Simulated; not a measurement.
# SeAs, a composed functional: a self-consistent calculation at fixed positions

Program: an electronic-structure code (development build), plane waves with its own PAW datasets. The cell is a known structure type with other elements put in, at an estimated volume. It was generated, and needn't be a real material.

## Input

Lengths are in Å, energies in eV and positions fractional. Keys for the starting density, mixing and convergence are left out.

```yaml
crystal:
  lattice:
    - [0.0, 2.764886, 2.764886]
    - [2.764886, 0.0, 2.764886]
    - [2.764886, 2.764886, 0.0]
  atoms:
    - { symbol: Se, position: [0.5, 0.5, 0.5] }
    - { symbol: As, position: [0.0, 0.0, 0.0] }
kpoints:
  mp_grid: { grid: [3, 3, 3], shift: [0, 0, 0] }
magnetization:
  spin_polarized: false
scf:
  occupations: { method: fermi_dirac }
hamiltonian:
  pseudopotentials: { kind: paw }
  xc:
    exchange: pbe
    correlation: pbe
    exx: { coeff: 0.314, omega: 0.158 }
basis:
  ecutwfc: 420
```

## Result

The hybrid ran on the mesh above. Its free energy and density were then corrected to a 6×6×6 mesh, by adding the change that a PBE run showed between the two meshes.

- Free energy: -10327.8428 eV per cell, -5163.9214 eV per atom (its zero depends on the PAW datasets)
- Valence electrons: 31
- k-points at the start of the run: 4
- Spin: not polarised

Electrons near each atom are the smooth valence density's integral over a sphere (radii in Å: Se 1.40, As 1.40). The spheres may overlap, only waves up to 11 Å⁻¹ are summed, and the values aren't ionic charges.

| Atom | Electrons |
|---|---|
| Se 1 | 14.90 |
| As 2 | 13.76 |

Long-wave Fourier components of the smooth valence density, as its integral over the cell times exp(-iG·r), in electrons:

| h k l | d, Å | Re | Im |
|---|---|---|---|
| 0 0 1 | 3.193 | -0.88 | 0.00 |
| 0 1 0 | 3.193 | -0.88 | 0.00 |
| 1 0 0 | 3.193 | -0.88 | 0.00 |
| 1 1 1 | 3.193 | -0.88 | 0.00 |
| 0 1 1 | 2.765 | 19.7 | 0.00 |
| 1 0 1 | 2.765 | 19.7 | 0.00 |
| 1 1 0 | 2.765 | 19.7 | 0.00 |
| 1 2 1 | 1.955 | 14.5 | 0.00 |
| 2 1 1 | 1.955 | 14.5 | 0.00 |
| 0 1 -1 | 1.955 | 14.5 | 0.00 |
| 1 0 -1 | 1.955 | 14.5 | 0.00 |
| 1 1 2 | 1.955 | 14.5 | 0.00 |
| 1 -1 0 | 1.955 | 14.5 | 0.00 |
| 0 1 2 | 1.667 | -0.53 | 0.00 |

This state isn't known to be the ground state.
